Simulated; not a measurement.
# Mn4O4, PBEsol: a self-consistent calculation at fixed positions

Program: an electronic-structure code (development build), plane waves with its own PAW datasets. The cell is strained, with displaced atoms. It was generated, and needn't be a real material.

## Input

Lengths are in Å, energies in eV and positions fractional. Keys for the starting density, mixing and convergence are left out.

```yaml
crystal:
  lattice:
    - [0.031753, 0.11686, 4.592198]
    - [4.425043, 0.018063, 0.031753]
    - [2.246461, 4.629578, 2.428836]
  atoms:
    - { symbol: Mn, position: [0.990039, 0.021424, 0.005613] }
    - { symbol: Mn, position: [0.502087, 0.487496, 0.010584] }
    - { symbol: Mn, position: [0.748465, 0.238602, 0.510375] }
    - { symbol: Mn, position: [0.239088, 0.751568, 0.478247] }
    - { symbol: O, position: [0.217413, 0.233941, 0.530471] }
    - { symbol: O, position: [0.739088, 0.730076, 0.499783] }
    - { symbol: O, position: [0.509509, 0.020679, 0.997506] }
    - { symbol: O, position: [0.995779, 0.530739, 0.99909] }
kpoints:
  mp_grid: { grid: [5, 5, 4], shift: [0.5, 0.0, 0.5] }
magnetization:
  spin_polarized: false
scf:
  occupations: { method: methfessel_paxton, width: 0.0369 }
  lower_state_search: "off"
hamiltonian:
  pseudopotentials: { kind: paw }
  xc: pbesol
basis:
  ecutwfc: 420
```

## Result

- Free energy: -17707.6156 eV per cell, -2213.4520 eV per atom (its zero depends on the PAW datasets)
- Energy extrapolated to zero smearing: -17707.6153 eV per cell
- Valence electrons: 84
- k-points at the start of the run: 50
- Spin: not polarised

Electrons near each atom are the smooth valence density's integral over a sphere (radii in Å: Mn 1.40, O 0.95). The spheres may overlap, only waves up to 11 Å⁻¹ are summed, and the values aren't ionic charges.

| Atom | Electrons |
|---|---|
| Mn 1 | 14.21 |
| Mn 2 | 14.15 |
| Mn 3 | 14.17 |
| Mn 4 | 14.16 |
| O 5 | 5.52 |
| O 6 | 5.51 |
| O 7 | 5.54 |
| O 8 | 5.50 |

Long-wave Fourier components of the smooth valence density, as its integral over the cell times exp(-iG·r), in electrons:

| h k l | d, Å | Re | Im |
|---|---|---|---|
| 0 0 1 | 4.558 | 0.20 | -1.05 |
| 1 0 1 | 4.184 | -2.81 | 1.47 |
| 1 0 0 | 4.016 | 1.40 | 1.47 |
| 0 1 1 | 3.992 | 2.40 | -1.69 |
| 0 1 0 | 3.969 | 0.81 | -2.20 |
| 1 1 1 | 3.207 | 0.17 | -0.46 |
| 1 -1 0 | 3.163 | -0.11 | -0.17 |
| 1 1 2 | 2.675 | 21.9 | 1.46 |
| 1 -1 1 | 2.635 | 21.7 | 0.18 |
| 1 0 2 | 2.595 | 3.44 | 2.12 |
| 1 1 0 | 2.573 | 22.1 | 0.70 |
| 1 -1 -1 | 2.563 | 21.7 | -0.58 |
| 0 1 2 | 2.514 | -4.66 | -1.25 |
| 0 1 -1 | 2.496 | -3.13 | -2.18 |

This state isn't known to be the ground state.
